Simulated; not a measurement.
# P2, BLYP: a self-consistent calculation at fixed positions

Program: an electronic-structure code (development build), plane waves with its own PAW datasets. The system is an isolated atom, molecule or cluster in a periodic box.

## Input

Lengths are in Å, energies in eV and positions fractional. Keys for the starting density, mixing and convergence are left out.

```yaml
crystal:
  lattice:
    - [12.699626, 0.0, 0.0]
    - [0.0, 12.699626, 0.0]
    - [0.0, 0.0, 12.699626]
  atoms:
    - { symbol: P, position: [0.5, 0.5, 0.385964392], spin: 1.0 }
    - { symbol: P, position: [0.5, 0.5, 0.614035608], spin: -1.0 }
kpoints:
  mp_grid: { grid: [1, 1, 1], shift: [0.0, 0.0, 0.0] }
magnetization:
  spin_polarized: true
scf:
  occupations: { method: fermi_dirac }
hamiltonian:
  pseudopotentials: { kind: paw }
  xc: blyp
basis:
  ecutwfc: 420
```

## Result

- Free energy: -1514.7159 eV per cell, -757.3579 eV per atom (its zero depends on the PAW datasets)
- Energy extrapolated to zero smearing: -1514.7156 eV per cell
- Valence electrons: 10
- k-points at the start of the run: 1
- Spin: collinear
- Total spin moment of the cell: about 0.0 μB

Electrons near each atom are the smooth valence density's integral over a sphere (radii in Å: P 1.39). The spheres may overlap, only waves up to 11 Å⁻¹ are summed, and the values aren't ionic charges. The spin moments are the program's own, from other spheres that don't overlap.

| Atom | Electrons | Spin moment, μB |
|---|---|---|
| P 1 | 3.72 | 1.30 |
| P 2 | 3.72 | -1.30 |

Long-wave Fourier components of the smooth valence density, as its integral over the cell times exp(-iG·r), in electrons:

| h k l | d, Å | Re | Im |
|---|---|---|---|
| 0 0 1 | 12.700 | -7.11 | 0.00 |
| 0 1 0 | 12.700 | -9.38 | 0.00 |
| 1 0 0 | 12.700 | -9.38 | 0.00 |
| 0 1 1 | 8.980 | 6.67 | 0.00 |
| 0 1 -1 | 8.980 | 6.67 | 0.00 |
| 1 0 1 | 8.980 | 6.67 | 0.00 |
| 1 0 -1 | 8.980 | 6.67 | 0.00 |
| 1 1 0 | 8.980 | 8.80 | 0.00 |
| 1 -1 0 | 8.980 | 8.80 | 0.00 |
| 1 1 1 | 7.332 | -6.26 | 0.00 |
| 1 1 -1 | 7.332 | -6.26 | 0.00 |
| 1 -1 1 | 7.332 | -6.26 | 0.00 |
| 1 -1 -1 | 7.332 | -6.26 | 0.00 |
| 0 0 2 | 6.350 | 1.16 | 0.00 |

This state isn't known to be the ground state.
